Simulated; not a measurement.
# TiC31, PBE +U: a self-consistent calculation at fixed positions

Program: an electronic-structure code (development build), plane waves with its own PAW datasets. The cell is a crystal's, with a point defect. It was generated, and needn't be a real material.

## Input

Lengths are in Å, energies in eV and positions fractional. Keys for the starting density, mixing and convergence are left out.

```yaml
crystal:
  lattice:
    - [-3.53672578, 3.53672578, 3.53672578]
    - [3.53672578, -3.53672578, 3.53672578]
    - [3.53672578, 3.53672578, -3.53672578]
  atoms:
    - { symbol: Ti, position: [0.0, 0.0, 0.0], spin: 1.0 }
    - { symbol: C, position: [0.0, 0.25, 0.75] }
    - { symbol: C, position: [0.0, 0.5, 0.5] }
    - { symbol: C, position: [0.0, 0.75, 0.25] }
    - { symbol: C, position: [0.25, 0.0, 0.75] }
    - { symbol: C, position: [0.25, 0.25, 0.5] }
    - { symbol: C, position: [0.25, 0.5, 0.25] }
    - { symbol: C, position: [0.25, 0.75, 0.0] }
    - { symbol: C, position: [0.5, 0.0, 0.5] }
    - { symbol: C, position: [0.5, 0.25, 0.25] }
    - { symbol: C, position: [0.5, 0.5, 0.0] }
    - { symbol: C, position: [0.5, 0.75, 0.75] }
    - { symbol: C, position: [0.75, 0.0, 0.25] }
    - { symbol: C, position: [0.75, 0.25, 0.0] }
    - { symbol: C, position: [0.75, 0.5, 0.75] }
    - { symbol: C, position: [0.75, 0.75, 0.5] }
    - { symbol: C, position: [0.247482727, 0.247482727, 0.247482727] }
    - { symbol: C, position: [0.25, 0.5, 0.0] }
    - { symbol: C, position: [0.25, 0.75, 0.75] }
    - { symbol: C, position: [0.25, 0.0, 0.5] }
    - { symbol: C, position: [0.5, 0.25, 0.0] }
    - { symbol: C, position: [0.5, 0.5, 0.75] }
    - { symbol: C, position: [0.5, 0.75, 0.5] }
    - { symbol: C, position: [0.5, 0.0, 0.25] }
    - { symbol: C, position: [0.75, 0.25, 0.75] }
    - { symbol: C, position: [0.75, 0.5, 0.5] }
    - { symbol: C, position: [0.75, 0.75, 0.25] }
    - { symbol: C, position: [0.752517273, 0.0, 0.0] }
    - { symbol: C, position: [0.0, 0.25, 0.5] }
    - { symbol: C, position: [0.0, 0.5, 0.25] }
    - { symbol: C, position: [0.0, 0.752517273, 0.0] }
    - { symbol: C, position: [0.0, 0.0, 0.752517273] }
kpoints:
  mp_grid: { grid: [4, 4, 4], shift: [0.0, 0.0, 0.0] }
magnetization:
  spin_polarized: true
scf:
  occupations: { method: fermi_dirac }
hamiltonian:
  pseudopotentials: { kind: paw }
  xc: pbe
  hubbard:
    projectors: all-electron-ortho-atomic
    sites: [{ species: Ti, l: d, u_eff: 3.69 }]
basis:
  ecutwfc: 420
total_charge: -1
```

## Result

- Free energy: -10230.4278 eV per cell, -319.7009 eV per atom (its zero depends on the PAW datasets)
- Energy extrapolated to zero smearing: -10230.4162 eV per cell
- Valence electrons: 137
- k-points at the start of the run: 36 (the crystal's symmetry wasn't imposed)
- Spin: collinear
- Total spin moment of the cell: about 1.0 μB

Electrons near each atom are the smooth valence density's integral over a sphere (radii in Å: Ti 1.40, C 1.06). The spheres may overlap, only waves up to 11 Å⁻¹ are summed, and the values aren't ionic charges. The spin moments are the program's own, from other spheres that don't overlap.

| Atom | Electrons | Spin moment, μB |
|---|---|---|
| Ti 1 | 16.25 | 0.23 |
| C 2 | 4.80 | 0.02 |
| C 3 | 4.81 | 0.00 |
| C 4 | 4.80 | 0.02 |
| C 5 | 4.80 | 0.02 |
| C 6 | 4.79 | 0.00 |
| C 7 | 4.80 | 0.02 |
| C 8 | 4.79 | 0.00 |
| C 9 | 4.81 | 0.00 |
| C 10 | 4.80 | 0.02 |
| C 11 | 4.80 | 0.00 |
| C 12 | 4.80 | 0.02 |
| C 13 | 4.80 | 0.02 |
| C 14 | 4.79 | 0.00 |
| C 15 | 4.80 | 0.02 |
| C 16 | 4.79 | 0.00 |
| C 17 | 5.36 | 0.00 |
| C 18 | 4.80 | 0.00 |
| C 19 | 4.80 | 0.00 |
| C 20 | 4.80 | 0.00 |
| C 21 | 4.80 | 0.00 |
| C 22 | 4.80 | 0.00 |
| C 23 | 4.80 | 0.00 |
| C 24 | 4.80 | 0.00 |
| C 25 | 4.80 | 0.00 |
| C 26 | 4.80 | 0.00 |
| C 27 | 4.80 | 0.00 |
| C 28 | 5.36 | 0.00 |
| C 29 | 4.80 | 0.00 |
| C 30 | 4.80 | 0.00 |
| C 31 | 5.36 | 0.00 |
| C 32 | 5.36 | 0.00 |

Eigenvalues of the Hubbard occupation matrices (spin up; spin down):

- Ti 1 3d: 0.12 0.50 0.51 0.51 0.63; 0.09 0.10 0.49 0.50 0.50

Long-wave Fourier components of the smooth valence density, as its integral over the cell times exp(-iG·r), in electrons:

| h k l | d, Å | Re | Im |
|---|---|---|---|
| 0 0 1 | 5.002 | 7.06 | 0.00 |
| 0 1 0 | 5.002 | 7.09 | 0.00 |
| 0 1 -1 | 5.002 | 7.09 | 0.00 |
| 1 0 0 | 5.002 | 7.09 | 0.00 |
| 1 0 -1 | 5.002 | 7.09 | 0.00 |
| 1 -1 0 | 5.002 | 7.06 | 0.00 |
| 1 1 -1 | 3.537 | 6.21 | 0.00 |
| 1 -1 1 | 3.537 | 6.19 | 0.00 |
| 1 -1 -1 | 3.537 | 6.19 | 0.00 |
| 0 1 1 | 2.888 | 5.44 | 0.09 |
| 0 1 -2 | 2.888 | 5.44 | 0.09 |
| 0 2 -1 | 2.888 | 5.48 | -0.08 |
| 1 0 1 | 2.888 | 5.44 | 0.09 |
| 1 0 -2 | 2.888 | 5.44 | 0.09 |

This state isn't known to be the ground state.
